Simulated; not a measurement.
# Sb4H2Sr2Tl2K2O2, PBE: a self-consistent calculation at fixed positions

Program: an electronic-structure code (development build), plane waves with its own PAW datasets. The cell is a stack of two films. It was generated, and needn't be a real material.

## Input

Lengths are in Å, energies in eV and positions fractional. Keys for the starting density, mixing and convergence are left out.

```yaml
crystal:
  lattice:
    - [3.969469, 0.008328, -0.016053]
    - [-0.014803, -6.960871, 0.022666]
    - [-0.049538, -0.039349, 12.290406]
  atoms:
    - { symbol: Sb, position: [0.722669, 0.523564, 0.25815] }
    - { symbol: Sb, position: [0.216063, 0.029421, 0.047422] }
    - { symbol: Sb, position: [0.212864, 0.637538, 0.043321] }
    - { symbol: Sb, position: [0.712427, 0.134396, 0.263053] }
    - { symbol: H, position: [0.71993, 0.83001, 0.11494] }
    - { symbol: H, position: [0.236666, 0.326115, 0.18534] }
    - { symbol: Sr, position: [0.206981, 0.334767, 0.482873] }
    - { symbol: Sr, position: [0.198098, 0.836322, 0.343359] }
    - { symbol: Tl, position: [0.660628, 0.609245, 0.866539] }
    - { symbol: Tl, position: [0.172719, 0.782385, 0.682329] }
    - { symbol: K, position: [0.700026, 0.291179, 0.679553] }
    - { symbol: K, position: [0.168374, 0.10694, 0.873887] }
    - { symbol: O, position: [0.164056, 0.460927, 0.766489] }
    - { symbol: O, position: [0.667141, 0.946942, 0.777579] }
kpoints:
  mp_grid: { grid: [5, 3, 2], shift: [0.0, 0.0, 0.5] }
magnetization:
  spin_polarized: false
scf:
  occupations: { method: fermi_dirac }
  lower_state_search: "off"
hamiltonian:
  pseudopotentials: { kind: paw }
  xc: pbe
basis:
  ecutwfc: 420
```

## Result

- Free energy: -60148.1219 eV per cell, -4296.2944 eV per atom (its zero depends on the PAW datasets)
- Energy extrapolated to zero smearing: -60148.0112 eV per cell
- Valence electrons: 138
- k-points at the start of the run: 15
- Spin: not polarised

Electrons near each atom are the smooth valence density's integral over a sphere (radii in Å: Sb 1.40, H 0.66, Sr 1.40, Tl 1.40, K 1.40, O 0.95). The spheres may overlap, only waves up to 11 Å⁻¹ are summed, and the values aren't ionic charges.

| Atom | Electrons |
|---|---|
| Sb 1 | 13.12 |
| Sb 2 | 13.23 |
| Sb 3 | 13.04 |
| Sb 4 | 13.14 |
| H 5 | 0.51 |
| H 6 | 0.52 |
| Sr 7 | 8.03 |
| Sr 8 | 8.15 |
| Tl 9 | 11.29 |
| Tl 10 | 11.21 |
| K 11 | 7.97 |
| K 12 | 8.27 |
| O 13 | 5.51 |
| O 14 | 5.49 |

Long-wave Fourier components of the smooth valence density, as its integral over the cell times exp(-iG·r), in electrons:

| h k l | d, Å | Re | Im |
|---|---|---|---|
| 0 0 1 | 12.290 | 19.6 | -1.19 |
| 0 1 0 | 6.961 | -2.20 | 6.08 |
| 0 0 2 | 6.145 | -24.1 | 4.48 |
| 0 1 1 | 6.074 | -1.93 | 9.19 |
| 0 1 -1 | 6.040 | 11.2 | 13.3 |
| 0 1 2 | 4.622 | 3.98 | 0.60 |
| 0 1 -2 | 4.592 | 2.64 | 4.06 |
| 0 0 3 | 4.097 | 16.7 | -2.70 |
| 1 0 0 | 3.969 | 4.50 | -11.1 |
| 1 0 -1 | 3.786 | -9.26 | -12.1 |
| 1 0 1 | 3.768 | 9.50 | -8.01 |
| 0 1 3 | 3.541 | 18.9 | 5.60 |
| 0 1 -3 | 3.521 | -1.85 | 18.4 |
| 0 2 0 | 3.480 | 9.14 | -17.5 |

This state isn't known to be the ground state.
